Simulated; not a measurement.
# Ru2TbGe2, a composed functional: a self-consistent calculation at fixed positions

Program: an electronic-structure code (development build), plane waves with its own PAW datasets. The cell is a known structure type with other elements put in, at an estimated volume. It was generated, and needn't be a real material.

## Input

Lengths are in Å, energies in eV and positions fractional. Keys for the starting density, mixing and convergence are left out.

```yaml
crystal:
  lattice:
    - [0.0, 4.234116, 0.0]
    - [4.234116, 0.0, 0.0]
    - [2.117058, 2.117058, -4.882362]
  atoms:
    - { symbol: Ru, position: [0.75, 0.25, 0.5] }
    - { symbol: Ru, position: [0.25, 0.75, 0.5] }
    - { symbol: Tb, position: [0.0, 0.0, 0.0] }
    - { symbol: Ge, position: [0.371, 0.371, 0.258] }
    - { symbol: Ge, position: [0.629, 0.629, 0.742] }
kpoints:
  mp_grid: { grid: [5, 5, 4], shift: [0.0, 0.0, 0.5] }
magnetization:
  spin_polarized: false
scf:
  occupations: { method: gaussian, width: 0.0363 }
  lower_state_search: "off"
hamiltonian:
  pseudopotentials: { kind: paw }
  xc: { exchange: slater, correlation: pbe }
basis:
  ecutwfc: 420
```

## Result

- Free energy: -29436.0312 eV per cell, -5887.2062 eV per atom (its zero depends on the PAW datasets)
- Energy extrapolated to zero smearing: -29435.9982 eV per cell
- Valence electrons: 79
- k-points at the start of the run: 30
- Spin: not polarised

Electrons near each atom are the smooth valence density's integral over a sphere (radii in Å: Ru 1.40, Tb 1.40, Ge 1.40). The spheres may overlap, only waves up to 11 Å⁻¹ are summed, and the values aren't ionic charges.

| Atom | Electrons |
|---|---|
| Ru 1 | 15.38 |
| Ru 2 | 15.38 |
| Tb 3 | 16.83 |
| Ge 4 | 13.54 |
| Ge 5 | 13.54 |

Long-wave Fourier components of the smooth valence density, as its integral over the cell times exp(-iG·r), in electrons:

| h k l | d, Å | Re | Im |
|---|---|---|---|
| 0 0 1 | 4.882 | -12.1 | 0.00 |
| 0 1 0 | 3.885 | -1.36 | 0.00 |
| 0 1 1 | 3.885 | -1.36 | 0.00 |
| 1 0 0 | 3.885 | -1.36 | 0.00 |
| 1 0 1 | 3.885 | -1.36 | 0.00 |
| 1 1 1 | 2.994 | 11.6 | 0.00 |
| 1 -1 0 | 2.994 | 11.6 | 0.00 |
| 0 1 2 | 2.580 | 23.5 | 0.00 |
| 0 1 -1 | 2.580 | 23.5 | 0.00 |
| 1 0 2 | 2.580 | 23.5 | 0.00 |
| 1 0 -1 | 2.580 | 23.5 | 0.00 |
| 1 1 0 | 2.552 | 25.4 | 0.00 |
| 1 1 2 | 2.552 | 25.4 | 0.00 |
| 1 -1 1 | 2.552 | 25.4 | 0.00 |

This state isn't known to be the ground state.
